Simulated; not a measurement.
# Re2SrBr11K4, PBE: a self-consistent calculation at fixed positions

Program: an electronic-structure code (development build), plane waves with its own PAW datasets. The cell is a crystal's, with a point defect. It was generated, and needn't be a real material.

## Input

Lengths are in Å, energies in eV and positions fractional. Keys for the starting density, mixing and convergence are left out.

```yaml
crystal:
  lattice:
    - [-5.015824, 0.033648, 5.165287]
    - [5.244847, -0.087943, 5.39431]
    - [-0.121591, 10.520575, -0.054295]
  atoms:
    - { symbol: Re, position: [0.998657, 0.997268, 0.9687] }
    - { symbol: Re, position: [0.502697, 0.473944, 0.520296] }
    - { symbol: Sr, position: [0.260653, 0.743641, 0.502255] }
    - { symbol: Br, position: [0.754062, 0.276216, 0.998011] }
    - { symbol: Br, position: [0.977642, 0.054603, 0.251002] }
    - { symbol: Br, position: [0.520276, 0.501361, 0.771703] }
    - { symbol: Br, position: [0.214438, 0.797477, 0.00562] }
    - { symbol: Br, position: [0.729605, 0.25932, 0.510204] }
    - { symbol: Br, position: [0.994619, 0.007878, 0.737534] }
    - { symbol: Br, position: [0.50055, 0.497378, 0.249395] }
    - { symbol: Br, position: [0.231854, 0.273122, 0.985862] }
    - { symbol: Br, position: [0.712736, 0.752743, 0.495436] }
    - { symbol: Br, position: [0.26808, 0.231543, 0.480001] }
    - { symbol: Br, position: [0.778859, 0.742336, 0.00388] }
    - { symbol: K, position: [0.98927, 0.503627, 0.207666] }
    - { symbol: K, position: [0.499154, 0.028121, 0.771365] }
    - { symbol: K, position: [0.01603, 0.500048, 0.762683] }
    - { symbol: K, position: [0.490517, 0.9588, 0.252352] }
kpoints:
  mp_grid: { grid: [3, 3, 2], shift: [0.5, 0.5, 0.5] }
magnetization:
  spin_polarized: false
scf:
  occupations: { method: fermi_dirac, width: 0.0146 }
  lower_state_search: "off"
hamiltonian:
  pseudopotentials: { kind: paw }
  xc: pbe
basis:
  ecutwfc: 420
```

## Result

- Free energy: -62058.3628 eV per cell, -3447.6868 eV per atom (its zero depends on the PAW datasets)
- Energy extrapolated to zero smearing: -62058.3540 eV per cell
- Valence electrons: 153
- k-points at the start of the run: 9
- Spin: not polarised

Electrons near each atom are the smooth valence density's integral over a sphere (radii in Å: Re 1.40, Sr 1.40, Br 1.40, K 1.40). The spheres may overlap, only waves up to 11 Å⁻¹ are summed, and the values aren't ionic charges.

| Atom | Electrons |
|---|---|
| Re 1 | 13.68 |
| Re 2 | 13.70 |
| Sr 3 | 8.09 |
| Br 4 | 6.07 |
| Br 5 | 6.03 |
| Br 6 | 6.04 |
| Br 7 | 6.42 |
| Br 8 | 6.28 |
| Br 9 | 6.15 |
| Br 10 | 6.03 |
| Br 11 | 6.08 |
| Br 12 | 6.09 |
| Br 13 | 6.10 |
| Br 14 | 6.12 |
| K 15 | 7.81 |
| K 16 | 7.79 |
| K 17 | 7.80 |
| K 18 | 7.80 |

Long-wave Fourier components of the smooth valence density, as its integral over the cell times exp(-iG·r), in electrons:

| h k l | d, Å | Re | Im |
|---|---|---|---|
| 0 0 1 | 10.518 | 1.70 | 4.41 |
| 0 1 0 | 7.519 | -0.98 | -1.68 |
| 1 0 0 | 7.197 | -0.36 | -0.71 |
| 0 1 -1 | 6.187 | 19.2 | -0.86 |
| 0 1 1 | 6.049 | 23.9 | 0.62 |
| 1 0 1 | 5.966 | 31.9 | 3.54 |
| 1 0 -1 | 5.913 | 31.3 | 1.05 |
| 1 1 0 | 5.276 | 19.2 | -1.87 |
| 0 0 2 | 5.259 | 18.9 | 2.99 |
| 1 -1 0 | 5.126 | 15.0 | -2.96 |
| 1 1 -1 | 4.734 | -0.31 | -4.80 |
| 1 1 1 | 4.698 | -9.85 | 3.13 |
| 1 -1 1 | 4.650 | 3.10 | 1.56 |
| 1 -1 -1 | 4.566 | -4.21 | -4.59 |

This state isn't known to be the ground state.
